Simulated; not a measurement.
# Sb2Te4Sn, PBE with spin-orbit coupling: a self-consistent calculation at fixed positions

Program: an electronic-structure code (development build), plane waves with its own PAW datasets. The cell is strained, with displaced atoms. It was generated, and needn't be a real material.

## Input

Lengths are in Å, energies in eV and positions fractional. Keys for the starting density, mixing and convergence are left out.

```yaml
crystal:
  lattice:
    - [4.241146, -0.077395, -0.009424]
    - [-2.187599, 3.688229, 0.000748]
    - [-2.173307, 1.240447, 13.973963]
  atoms:
    - { symbol: Sb, position: [0.412776, 0.490181, 0.293189] }
    - { symbol: Sb, position: [0.52848, 0.411652, 0.703766] }
    - { symbol: Te, position: [0.09328, 0.784499, 0.430492] }
    - { symbol: Te, position: [0.902453, 0.146592, 0.564103] }
    - { symbol: Sn, position: [0.042591, 0.007347, 0.99933] }
    - { symbol: Te, position: [0.268022, 0.762546, 0.868051] }
    - { symbol: Te, position: [0.738727, 0.291346, 0.137978] }
kpoints:
  mp_grid: { grid: [5, 5, 2], shift: [0.5, 0.5, 0.5] }
magnetization:
  noncollinear: true
  spin_orbit: true
scf:
  occupations: { method: fermi_dirac, width: 0.0239 }
hamiltonian:
  pseudopotentials: { kind: paw_fr }
  xc: pbe
basis:
  ecutwfc: 420
```

## Result

- Free energy: -46930.7697 eV per cell, -6704.3957 eV per atom (its zero depends on the PAW datasets)
- Energy extrapolated to zero smearing: -46930.7679 eV per cell
- Valence electrons: 108
- k-points at the start of the run: 25
- Spin: spinor wavefunctions, with every site's spin moment under 0.01 μB

Electrons near each atom are the smooth valence density's integral over a sphere (radii in Å: Sb 1.40, Te 1.40, Sn 1.40). The spheres may overlap, only waves up to 11 Å⁻¹ are summed, and the values aren't ionic charges.

| Atom | Electrons |
|---|---|
| Sb 1 | 12.91 |
| Sb 2 | 12.91 |
| Te 3 | 14.08 |
| Te 4 | 14.08 |
| Sn 5 | 12.14 |
| Te 6 | 14.09 |
| Te 7 | 14.06 |

Long-wave Fourier components of the smooth valence density, as its integral over the cell times exp(-iG·r), in electrons:

| h k l | d, Å | Re | Im |
|---|---|---|---|
| 0 0 1 | 13.970 | -2.29 | -0.89 |
| 0 0 2 | 6.985 | 5.27 | 0.45 |
| 0 0 3 | 4.657 | -0.14 | 1.41 |
| 1 -1 -1 | 3.711 | -5.90 | -4.50 |
| 1 -1 0 | 3.666 | 0.94 | -6.56 |
| 0 1 0 | 3.635 | -2.41 | -4.08 |
| 1 0 0 | 3.593 | 6.21 | -5.61 |
| 0 1 1 | 3.592 | 1.57 | 5.94 |
| 1 0 -1 | 3.559 | -7.68 | -0.30 |
| 1 -1 -2 | 3.513 | -9.75 | 4.42 |
| 0 0 4 | 3.493 | -5.18 | 1.87 |
| 0 1 -1 | 3.447 | 8.45 | -5.54 |
| 1 0 1 | 3.406 | 0.93 | -3.81 |
| 1 -1 1 | 3.401 | -6.36 | -3.79 |

This state isn't known to be the ground state.
